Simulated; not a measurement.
# O6Sr2CuTe, r2SCAN: a self-consistent calculation at fixed positions

Program: an electronic-structure code (development build), plane waves with its own PAW datasets. The cell is strained, with displaced atoms. It was generated, and needn't be a real material. It carries a charge of +2 e.

## Input

Lengths are in Å, energies in eV and positions fractional. Keys for the starting density, mixing and convergence are left out.

```yaml
crystal:
  lattice:
    - [-0.076942, 5.493589, 0.00354]
    - [5.61902, -0.076942, -0.029377]
    - [2.793938, 2.705564, -4.274895]
  atoms:
    - { symbol: O, position: [0.203176, 0.302715, 0.008855] }
    - { symbol: O, position: [0.267483, 0.770095, 0.022316] }
    - { symbol: O, position: [0.797707, 0.699262, 0.991139] }
    - { symbol: O, position: [0.751277, 0.230466, 0.958303] }
    - { symbol: O, position: [0.293803, 0.279145, 0.4005] }
    - { symbol: O, position: [0.74357, 0.709457, 0.582442] }
    - { symbol: Sr, position: [0.743856, 0.262435, 0.505609] }
    - { symbol: Sr, position: [0.231328, 0.7399, 0.491472] }
    - { symbol: Cu, position: [0.992233, 0.998669, 0.009094] }
    - { symbol: Te, position: [0.509267, 0.511449, 0.992912] }
kpoints:
  mp_grid: { grid: [4, 4, 4], shift: [0.5, 0.0, 0.5] }
magnetization:
  spin_polarized: true
scf:
  occupations: { method: fermi_dirac }
hamiltonian:
  pseudopotentials: { kind: paw }
  xc: r2scan
total_charge: 2
basis:
  ecutwfc: 500
```

## Result

- Free energy: -24168.2035 eV per cell, -2416.8204 eV per atom (its zero depends on the PAW datasets)
- Energy extrapolated to zero smearing: -24168.1177 eV per cell
- Valence electrons: 89
- k-points at the start of the run: 32
- Spin: collinear
- Total spin moment of the cell: about 2.9 μB

Electrons near each atom are the smooth valence density's integral over a sphere (radii in Å: O 0.95, Sr 1.40, Cu 1.40, Te 1.40). The spheres may overlap, only waves up to 11 Å⁻¹ are summed, and the values aren't ionic charges. The spin moments are the program's own, from other spheres that don't overlap.

| Atom | Electrons | Spin moment, μB |
|---|---|---|
| O 1 | 5.60 | 0.43 |
| O 2 | 5.62 | 0.33 |
| O 3 | 5.70 | 0.27 |
| O 4 | 5.56 | 0.50 |
| O 5 | 5.78 | 0.21 |
| O 6 | 5.79 | 0.17 |
| Sr 7 | 7.92 | 0.00 |
| Sr 8 | 7.95 | 0.00 |
| Cu 9 | 18.48 | 0.84 |
| Te 10 | 15.70 | 0.00 |

Long-wave Fourier components of the smooth valence density, as the integral over the cell of the density times exp(-iG·r), in electrons:

| h k l | d, Å | Re | Im |
|---|---|---|---|
| 0 1 1 | 4.713 | 1.74 | -0.51 |
| 0 1 0 | 4.668 | -0.89 | 1.00 |
| 1 0 0 | 4.619 | 6.02 | 1.78 |
| 1 0 1 | 4.614 | -1.05 | 0.18 |
| 0 0 1 | 4.262 | 26.7 | -0.38 |
| 1 -1 0 | 3.982 | 23.0 | -1.24 |
| 1 1 1 | 3.874 | 24.1 | -2.08 |
| 1 -1 -1 | 2.922 | 22.8 | 4.39 |
| 1 -1 1 | 2.898 | 23.5 | 1.84 |
| 1 1 2 | 2.876 | 23.7 | -0.07 |
| 1 1 0 | 2.857 | 23.1 | 0.49 |
| 0 2 1 | 2.809 | 25.3 | -0.78 |
| 2 0 1 | 2.746 | 23.2 | 0.37 |
| 0 1 2 | 2.546 | 11.0 | -0.07 |

This state isn't known to be the ground state.
